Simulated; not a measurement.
# Ru3Zr3Si3, PBEsol: a self-consistent calculation at fixed positions

Program: an electronic-structure code (development build), plane waves with its own PAW datasets. The cell is strained, with displaced atoms. It was generated, and needn't be a real material.

## Input

Lengths are in Å, energies in eV and positions fractional. Keys for the starting density, mixing and convergence are left out.

```yaml
crystal:
  lattice:
    - [3.362821, 5.80394, 0.019446]
    - [-3.376405, 5.811783, 0.014653]
    - [0.002633, 0.010815, 3.810718]
  atoms:
    - { symbol: Ru, position: [0.268716, 0.795273, 0.990461] }
    - { symbol: Ru, position: [0.731282, 0.017245, 0.02281] }
    - { symbol: Ru, position: [0.002894, 0.272519, 0.951942] }
    - { symbol: Zr, position: [0.640635, 0.399053, 0.541138] }
    - { symbol: Zr, position: [0.430055, 0.969314, 0.460409] }
    - { symbol: Zr, position: [0.001214, 0.570482, 0.472697] }
    - { symbol: Si, position: [0.976264, 0.005566, 0.478362] }
    - { symbol: Si, position: [0.326386, 0.383161, 0.05501] }
    - { symbol: Si, position: [0.710172, 0.641306, 0.995028] }
kpoints:
  mp_grid: { grid: [3, 3, 5], shift: [0.0, 0.0, 0.0] }
magnetization:
  spin_polarized: false
scf:
  occupations: { method: fermi_dirac, width: 0.138 }
  lower_state_search: "off"
hamiltonian:
  pseudopotentials: { kind: paw }
  xc: pbesol
basis:
  ecutwfc: 420
```

## Result

- Free energy: -31705.8470 eV per cell, -3522.8719 eV per atom (its zero depends on the PAW datasets)
- Energy extrapolated to zero smearing: -31705.6748 eV per cell
- Valence electrons: 96
- k-points at the start of the run: 23
- Spin: not polarised

Electrons near each atom are the smooth valence density's integral over a sphere (radii in Å: Ru 1.40, Zr 1.40, Si 1.40). The spheres may overlap, only waves up to 11 Å⁻¹ are summed, and the values aren't ionic charges.

| Atom | Electrons |
|---|---|
| Ru 1 | 15.22 |
| Ru 2 | 15.26 |
| Ru 3 | 15.44 |
| Zr 4 | 10.25 |
| Zr 5 | 10.10 |
| Zr 6 | 10.29 |
| Si 7 | 3.80 |
| Si 8 | 3.57 |
| Si 9 | 4.07 |

Long-wave Fourier components of the smooth valence density, as its integral over the cell times exp(-iG·r), in electrons:

| h k l | d, Å | Re | Im |
|---|---|---|---|
| 0 1 0 | 5.835 | 7.53 | -1.42 |
| 1 0 0 | 5.823 | 6.18 | 3.78 |
| 1 1 0 | 5.808 | 3.66 | -8.37 |
| 0 0 1 | 3.811 | 13.9 | 0.41 |
| 1 -1 0 | 3.370 | -22.5 | 8.24 |
| 1 2 0 | 3.361 | -4.68 | 8.73 |
| 2 1 0 | 3.354 | -19.2 | -6.67 |
| 1 0 1 | 3.195 | 8.13 | 0.09 |
| 1 1 1 | 3.195 | 15.2 | 2.77 |
| 0 1 1 | 3.193 | 16.8 | -4.42 |
| 0 1 -1 | 3.188 | 9.42 | 2.55 |
| 1 0 -1 | 3.183 | 8.62 | -4.83 |
| 1 1 -1 | 3.178 | 4.77 | -4.94 |
| 0 2 0 | 2.917 | 3.74 | 8.88 |

This state isn't known to be the ground state.
